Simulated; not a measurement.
# Ni2Cu2Nb2, PBEsol: a self-consistent calculation at fixed positions

Program: an electronic-structure code (development build), plane waves with its own PAW datasets. The cell is a known structure type with other elements put in, then strained and with its atoms displaced. It was generated, and needn't be a real material.

## Input

Lengths are in Å, energies in eV and positions fractional. Keys for the starting density, mixing and convergence are left out.

```yaml
crystal:
  lattice:
    - [3.48671, 0.00361, 0.048593]
    - [1.735927, -7.196845, 0.101737]
    - [-0.046318, 0.03587, -3.264479]
  atoms:
    - { symbol: Ni, position: [0.308019, 0.377508, 0.737481] }
    - { symbol: Ni, position: [0.703815, 0.582509, 0.32578] }
    - { symbol: Cu, position: [0.45982, 0.083234, 0.787682] }
    - { symbol: Cu, position: [0.537766, 0.901435, 0.255073] }
    - { symbol: Nb, position: [0.103626, 0.820621, 0.735047] }
    - { symbol: Nb, position: [0.861286, 0.189252, 0.315918] }
kpoints:
  mp_grid: { grid: [5, 3, 6], shift: [0.5, 0.5, 0.5] }
magnetization:
  spin_polarized: false
scf:
  occupations: { method: gaussian, width: 0.032 }
  lower_state_search: "off"
hamiltonian:
  pseudopotentials: { kind: paw }
  xc: pbesol
basis:
  ecutwfc: 420
```

## Result

- Free energy: -33774.8723 eV per cell, -5629.1454 eV per atom (its zero depends on the PAW datasets)
- Energy extrapolated to zero smearing: -33774.8711 eV per cell
- Valence electrons: 100
- k-points at the start of the run: 45
- Spin: not polarised

Electrons near each atom are the smooth valence density's integral over a sphere (radii in Å: Ni 1.38, Cu 1.40, Nb 1.40). The spheres may overlap, only waves up to 11 Å⁻¹ are summed, and the values aren't ionic charges.

| Atom | Electrons |
|---|---|
| Ni 1 | 17.74 |
| Ni 2 | 17.46 |
| Cu 3 | 20.14 |
| Cu 4 | 19.96 |
| Nb 5 | 11.54 |
| Nb 6 | 11.54 |

Long-wave Fourier components of the smooth valence density, as its integral over the cell times exp(-iG·r), in electrons:

| h k l | d, Å | Re | Im |
|---|---|---|---|
| 0 1 0 | 7.197 | 12.4 | -2.24 |
| 0 2 0 | 3.599 | 9.96 | 3.97 |
| 1 0 0 | 3.390 | -27.9 | 1.36 |
| 1 1 0 | 3.386 | -23.7 | -1.28 |
| 0 0 1 | 3.263 | -8.26 | 1.73 |
| 0 1 -1 | 2.997 | -11.7 | -4.15 |
| 0 1 1 | 2.948 | 26.6 | -0.60 |
| 1 -1 0 | 2.824 | -2.01 | -3.36 |
| 1 2 0 | 2.817 | 3.95 | 2.79 |
| 0 2 -1 | 2.444 | 5.72 | 4.70 |
| 0 3 0 | 2.399 | -5.12 | 3.56 |
| 0 2 1 | 2.392 | -4.83 | -1.01 |
| 1 1 -1 | 2.389 | 29.7 | 8.17 |
| 1 0 -1 | 2.377 | -36.0 | -6.58 |

This state isn't known to be the ground state.
